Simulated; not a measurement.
# In4S8Mn2, a composed functional: a self-consistent calculation at fixed positions

Program: an electronic-structure code (development build), plane waves with its own PAW datasets. The cell is strained, with displaced atoms. It was generated, and needn't be a real material.

## Input

Lengths are in Å, energies in eV and positions fractional. Keys for the starting density, mixing and convergence are left out.

```yaml
crystal:
  lattice:
    - [0.083657, 5.34184, 5.204642]
    - [5.545666, -0.000756, 5.289055]
    - [5.505941, 5.386529, 0.038969]
  atoms:
    - { symbol: In, position: [0.645578, 0.606211, 0.667525] }
    - { symbol: In, position: [0.179427, 0.629152, 0.570092] }
    - { symbol: In, position: [0.569975, 0.635493, 0.150346] }
    - { symbol: In, position: [0.603429, 0.108542, 0.640939] }
    - { symbol: S, position: [0.431058, 0.375995, 0.29369] }
    - { symbol: S, position: [0.357582, 0.917364, 0.881101] }
    - { symbol: S, position: [0.365329, 0.390396, 0.855061] }
    - { symbol: S, position: [0.883331, 0.391516, 0.850119] }
    - { symbol: S, position: [0.879112, 0.394613, 0.354611] }
    - { symbol: S, position: [0.855865, 0.902736, 0.845559] }
    - { symbol: S, position: [0.39889, 0.854719, 0.374078] }
    - { symbol: S, position: [0.859938, 0.889854, 0.409148] }
    - { symbol: Mn, position: [0.979301, 0.024178, 0.011923] }
    - { symbol: Mn, position: [0.272687, 0.212652, 0.255574] }
kpoints:
  mp_grid: { grid: [3, 3, 3], shift: [0.0, 0.5, 0.0] }
magnetization:
  spin_polarized: false
scf:
  occupations: { method: fermi_dirac }
  lower_state_search: "off"
hamiltonian:
  pseudopotentials: { kind: paw }
  xc: { exchange: r2scan, correlation: pbe }
basis:
  ecutwfc: 500
```

## Result

- Free energy: -37502.6357 eV per cell, -2678.7597 eV per atom (its zero depends on the PAW datasets)
- Energy extrapolated to zero smearing: -37502.5059 eV per cell
- Valence electrons: 130
- k-points at the start of the run: 14
- Spin: not polarised

Electrons near each atom are the smooth valence density's integral over a sphere (radii in Å: In 1.40, S 1.32, Mn 1.40). The spheres may overlap, only waves up to 11 Å⁻¹ are summed, and the values aren't ionic charges.

| Atom | Electrons |
|---|---|
| In 1 | 11.41 |
| In 2 | 11.41 |
| In 3 | 11.58 |
| In 4 | 11.53 |
| S 5 | 5.56 |
| S 6 | 5.53 |
| S 7 | 5.35 |
| S 8 | 5.51 |
| S 9 | 5.25 |
| S 10 | 5.32 |
| S 11 | 5.58 |
| S 12 | 5.43 |
| Mn 13 | 14.21 |
| Mn 14 | 14.34 |

Long-wave Fourier components of the smooth valence density, as its integral over the cell times exp(-iG·r), in electrons:

| h k l | d, Å | Re | Im |
|---|---|---|---|
| 0 1 0 | 6.233 | 1.51 | 0.55 |
| 1 1 1 | 6.229 | -1.00 | -8.90 |
| 0 0 1 | 6.170 | -2.57 | -0.03 |
| 1 0 0 | 6.102 | -10.5 | 0.51 |
| 0 1 1 | 5.483 | 2.64 | -5.55 |
| 1 0 1 | 5.364 | -6.37 | 3.42 |
| 1 1 0 | 5.226 | 3.86 | -2.22 |
| 1 1 2 | 3.850 | 25.1 | 3.91 |
| 1 2 1 | 3.827 | 22.1 | -3.95 |
| 1 -1 0 | 3.819 | 21.2 | 3.05 |
| 0 1 -1 | 3.760 | 21.0 | -4.30 |
| 1 0 -1 | 3.740 | 24.4 | 0.55 |
| 2 1 1 | 3.727 | 23.1 | 12.0 |
| 1 2 2 | 3.311 | 18.5 | -27.9 |

This state isn't known to be the ground state.
